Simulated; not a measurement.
# Ca2Ni4, a composed functional: a self-consistent calculation at fixed positions

Program: an electronic-structure code (development build), plane waves with its own PAW datasets. The cell is a known structure type with other elements put in, at an estimated volume. It was generated, and needn't be a real material.

## Input

Lengths are in Å, energies in eV and positions fractional. Keys for the starting density, mixing and convergence are left out.

```yaml
crystal:
  lattice:
    - [0.0, 3.564927, 3.564927]
    - [3.564927, 0.0, 3.564927]
    - [3.564927, 3.564927, 0.0]
  atoms:
    - { symbol: Ca, position: [0.0, 0.0, 0.0] }
    - { symbol: Ca, position: [0.25, 0.25, 0.25] }
    - { symbol: Ni, position: [0.625, 0.625, 0.625] }
    - { symbol: Ni, position: [0.125, 0.625, 0.625] }
    - { symbol: Ni, position: [0.625, 0.625, 0.125] }
    - { symbol: Ni, position: [0.625, 0.125, 0.625] }
kpoints:
  mp_grid: { grid: [5, 5, 5], shift: [0.0, 0.0, 0.0] }
magnetization:
  spin_polarized: false
scf:
  occupations: { method: fermi_dirac, width: 0.0124 }
  lower_state_search: "off"
hamiltonian:
  pseudopotentials: { kind: paw }
  xc: { exchange: slater, correlation: vwn5 }
basis:
  ecutwfc: 420
```

## Result

- Free energy: -26641.6424 eV per cell, -4440.2737 eV per atom (its zero depends on the PAW datasets)
- Energy extrapolated to zero smearing: -26641.6405 eV per cell
- Valence electrons: 92
- k-points at the start of the run: 10
- Spin: not polarised

Electrons near each atom are the smooth valence density's integral over a sphere (radii in Å: Ca 1.40, Ni 1.38). The spheres may overlap, only waves up to 11 Å⁻¹ are summed, and the values aren't ionic charges.

| Atom | Electrons |
|---|---|
| Ca 1 | 8.67 |
| Ca 2 | 8.67 |
| Ni 3 | 17.75 |
| Ni 4 | 17.75 |
| Ni 5 | 17.75 |
| Ni 6 | 17.75 |

Long-wave Fourier components of the smooth valence density, as its integral over the cell times exp(-iG·r), in electrons:

| h k l | d, Å | Re | Im |
|---|---|---|---|
| 1 1 1 | 4.116 | -14.7 | -14.7 |
| 0 1 0 | 4.116 | -14.7 | 14.7 |
| 1 0 0 | 4.116 | -14.7 | 14.7 |
| 0 0 1 | 4.116 | -14.7 | 14.7 |
| 1 1 2 | 2.521 | 9.50 | 0.00 |
| 1 2 1 | 2.521 | 9.50 | 0.00 |
| 1 -1 0 | 2.521 | 9.50 | 0.00 |
| 2 1 1 | 2.521 | 9.50 | 0.00 |
| 0 1 -1 | 2.521 | 9.50 | 0.00 |
| 1 0 -1 | 2.521 | 9.50 | 0.00 |
| 0 1 2 | 2.150 | 19.7 | 19.7 |
| 0 2 1 | 2.150 | 19.7 | 19.7 |
| 1 0 2 | 2.150 | 19.7 | 19.7 |
| 1 2 2 | 2.150 | 19.7 | -19.7 |

This state isn't known to be the ground state.
